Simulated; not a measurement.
# YGe2Pd2, PBE: a self-consistent calculation at fixed positions

Program: an electronic-structure code (development build), plane waves with its own PAW datasets. The cell is a known structure type with other elements put in, at an estimated volume. It was generated, and needn't be a real material.

## Input

Lengths are in Å, energies in eV and positions fractional. Keys for the starting density, mixing and convergence are left out.

```yaml
crystal:
  lattice:
    - [0.0, 4.245181, 0.0]
    - [4.245181, 0.0, 0.0]
    - [2.12259, 2.12259, -5.006489]
  atoms:
    - { symbol: "Y", position: [0.0, 0.0, 0.0] }
    - { symbol: Ge, position: [0.375, 0.375, 0.25] }
    - { symbol: Ge, position: [0.625, 0.625, 0.75] }
    - { symbol: Pd, position: [0.75, 0.25, 0.5] }
    - { symbol: Pd, position: [0.25, 0.75, 0.5] }
kpoints:
  mp_grid: { grid: [5, 5, 4], shift: [0.0, 0.0, 0.0] }
magnetization:
  spin_polarized: false
scf:
  occupations: { method: fermi_dirac, width: 0.041 }
  lower_state_search: "off"
hamiltonian:
  pseudopotentials: { kind: paw }
  xc: pbe
basis:
  ecutwfc: 420
```

## Result

- Free energy: -26388.2609 eV per cell, -5277.6522 eV per atom (its zero depends on the PAW datasets)
- Energy extrapolated to zero smearing: -26388.2552 eV per cell
- Valence electrons: 75
- k-points at the start of the run: 33
- Spin: not polarised

Electrons near each atom are the smooth valence density's integral over a sphere (radii in Å: Y 1.40, Ge 1.40, Pd 1.40). The spheres may overlap, only waves up to 11 Å⁻¹ are summed, and the values aren't ionic charges.

| Atom | Electrons |
|---|---|
| Y 1 | 8.75 |
| Ge 2 | 13.33 |
| Ge 3 | 13.33 |
| Pd 4 | 17.59 |
| Pd 5 | 17.59 |

Long-wave Fourier components of the smooth valence density, as its integral over the cell times exp(-iG·r), in electrons:

| h k l | d, Å | Re | Im |
|---|---|---|---|
| 0 0 1 | 5.006 | -22.5 | 0.00 |
| 0 1 0 | 3.908 | -8.84 | 0.00 |
| 0 1 1 | 3.908 | -8.85 | 0.00 |
| 1 0 0 | 3.908 | -8.84 | 0.00 |
| 1 0 1 | 3.908 | -8.85 | 0.00 |
| 1 1 1 | 3.002 | 1.16 | 0.00 |
| 1 -1 0 | 3.002 | 1.15 | 0.00 |
| 0 1 2 | 2.624 | 17.0 | 0.00 |
| 0 1 -1 | 2.624 | 17.0 | 0.00 |
| 1 0 2 | 2.624 | 17.0 | 0.00 |
| 1 0 -1 | 2.624 | 17.0 | 0.00 |
| 1 1 0 | 2.575 | 24.6 | 0.00 |
| 1 1 2 | 2.575 | 24.5 | 0.00 |
| 1 -1 1 | 2.575 | 24.6 | 0.00 |

This state isn't known to be the ground state.
